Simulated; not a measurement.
# VH2, CAM-B3LYP: a self-consistent calculation at fixed positions

Program: an electronic-structure code (development build), plane waves with its own PAW datasets. The cell is strained, with displaced atoms. It was generated, and needn't be a real material.

## Input

Lengths are in Å, energies in eV and positions fractional. Keys for the starting density, mixing and convergence are left out.

```yaml
crystal:
  lattice:
    - [-0.012848, 1.970919, 2.095798]
    - [2.080672, -0.04721, 2.130161]
    - [2.068291, 1.992901, -0.034829]
  atoms:
    - { symbol: V, position: [0.969076, 0.022228, 0.960801], spin: 2.0 }
    - { symbol: H, position: [0.251014, 0.2256, 0.246471] }
    - { symbol: H, position: [0.75677, 0.752733, 0.705672] }
kpoints:
  mp_grid: { grid: [7, 7, 7], shift: [0, 0, 0] }
magnetization:
  spin_polarized: true
scf:
  occupations: { method: fermi_dirac, width: 0.0115 }
hamiltonian:
  pseudopotentials: { kind: paw }
  xc: cam_b3lyp
basis:
  ecutwfc: 420
```

## Result

- Free energy: -2950.0262 eV per cell, -983.3421 eV per atom (its zero depends on the PAW datasets)
- Energy extrapolated to zero smearing: -2950.0262 eV per cell
- Valence electrons: 15
- k-points at the start of the run: 172
- Spin: collinear
- Total spin moment of the cell: about 1.0 μB

Electrons near each atom are the smooth valence density's integral over a sphere (radii in Å: V 1.40, H 0.66). The spheres may overlap, only waves up to 11 Å⁻¹ are summed, and the values aren't ionic charges. The spin moments are the program's own, from other spheres that don't overlap.

| Atom | Electrons | Spin moment, μB |
|---|---|---|
| V 1 | 12.78 | 0.76 |
| H 2 | 0.83 | -0.01 |
| H 3 | 0.82 | -0.01 |

Long-wave Fourier components of the smooth valence density, as its integral over the cell times exp(-iG·r), in electrons:

| h k l | d, Å | Re | Im |
|---|---|---|---|
| 0 1 0 | 2.427 | 7.03 | -0.98 |
| 0 0 1 | 2.407 | 6.56 | 1.67 |
| 1 0 0 | 2.374 | 6.71 | 1.32 |
| 1 1 1 | 2.353 | 6.47 | 2.01 |
| 1 1 0 | 2.130 | 5.14 | 0.29 |
| 0 1 1 | 2.081 | 4.98 | 0.41 |
| 1 0 1 | 2.005 | 4.25 | 2.35 |
| 1 0 -1 | 1.489 | 4.24 | -0.30 |
| 1 2 1 | 1.488 | 4.19 | 0.75 |
| 0 1 -1 | 1.485 | 3.97 | -1.41 |
| 1 -1 0 | 1.453 | 3.91 | 1.09 |
| 2 1 1 | 1.436 | 3.58 | 1.72 |
| 1 1 2 | 1.435 | 3.47 | 1.98 |
| 1 2 0 | 1.288 | 2.66 | -0.23 |

This state isn't known to be the ground state.
